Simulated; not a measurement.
# K2Se8Ce2Si2, BLYP: a self-consistent calculation at fixed positions

Program: an electronic-structure code (development build), plane waves with its own PAW datasets. The cell is a known structure type with other elements put in, then strained and with its atoms displaced. It was generated, and needn't be a real material.

## Input

Lengths are in Å, energies in eV and positions fractional. Keys for the starting density, mixing and convergence are left out.

```yaml
crystal:
  lattice:
    - [6.865329, -0.074471, -0.069204]
    - [-0.075278, 6.851771, 0.020805]
    - [-2.840135, 0.055977, 8.838585]
  atoms:
    - { symbol: K, position: [0.705186, 0.236315, 0.939886] }
    - { symbol: K, position: [0.261008, 0.757712, 0.066219] }
    - { symbol: Se, position: [0.00529, 0.994844, 0.282022] }
    - { symbol: Se, position: [0.998136, 0.496534, 0.717755] }
    - { symbol: Se, position: [0.012663, 0.996024, 0.737987] }
    - { symbol: Se, position: [0.004729, 0.505825, 0.28232] }
    - { symbol: Ce, position: [0.781341, 0.237258, 0.447061] }
    - { symbol: Ce, position: [0.223774, 0.758121, 0.542897] }
    - { symbol: Si, position: [0.210539, 0.253872, 0.311154] }
    - { symbol: Si, position: [0.789275, 0.765649, 0.68739] }
    - { symbol: Se, position: [0.411449, 0.262867, 0.160415] }
    - { symbol: Se, position: [0.589845, 0.735235, 0.825788] }
    - { symbol: Se, position: [0.380897, 0.236966, 0.545142] }
    - { symbol: Se, position: [0.597857, 0.749021, 0.428805] }
kpoints:
  mp_grid: { grid: [3, 3, 2], shift: [0.0, 0.5, 0.5] }
magnetization:
  spin_polarized: false
scf:
  occupations: { method: fermi_dirac }
  lower_state_search: "off"
hamiltonian:
  pseudopotentials: { kind: paw }
  xc: blyp
basis:
  ecutwfc: 420
```

## Result

- Free energy: -61413.3586 eV per cell, -4386.6685 eV per atom (its zero depends on the PAW datasets)
- Energy extrapolated to zero smearing: -61413.0148 eV per cell
- Valence electrons: 178
- k-points at the start of the run: 9
- Spin: not polarised

Electrons near each atom are the smooth valence density's integral over a sphere (radii in Å: K 1.40, Se 1.40, Ce 1.40, Si 1.40). The spheres may overlap, only waves up to 11 Å⁻¹ are summed, and the values aren't ionic charges.

| Atom | Electrons |
|---|---|
| K 1 | 7.81 |
| K 2 | 7.80 |
| Se 3 | 15.26 |
| Se 4 | 15.13 |
| Se 5 | 15.26 |
| Se 6 | 15.23 |
| Ce 7 | 9.26 |
| Ce 8 | 9.27 |
| Si 9 | 4.13 |
| Si 10 | 3.98 |
| Se 11 | 15.15 |
| Se 12 | 15.22 |
| Se 13 | 15.25 |
| Se 14 | 15.09 |

Long-wave Fourier components of the smooth valence density, as its integral over the cell times exp(-iG·r), in electrons:

| h k l | d, Å | Re | Im |
|---|---|---|---|
| 0 0 1 | 8.809 | -31.0 | -2.33 |
| 0 1 0 | 6.851 | 1.02 | 1.15 |
| 1 0 0 | 6.514 | 13.2 | -3.68 |
| 1 0 -1 | 6.267 | 5.24 | 0.50 |
| 0 1 1 | 5.423 | -18.5 | -0.11 |
| 0 1 -1 | 5.393 | 17.1 | -1.34 |
| 1 -1 0 | 4.766 | 8.59 | -2.50 |
| 1 1 0 | 4.676 | -6.21 | -0.44 |
| 1 -1 -1 | 4.676 | 3.22 | -2.30 |
| 1 0 1 | 4.591 | -17.2 | 2.72 |
| 1 1 -1 | 4.574 | -1.53 | 3.79 |
| 0 0 2 | 4.405 | -25.4 | 5.62 |
| 1 0 -2 | 4.339 | -16.3 | -3.00 |
| 1 -1 1 | 3.832 | -13.1 | -1.37 |

This state isn't known to be the ground state.
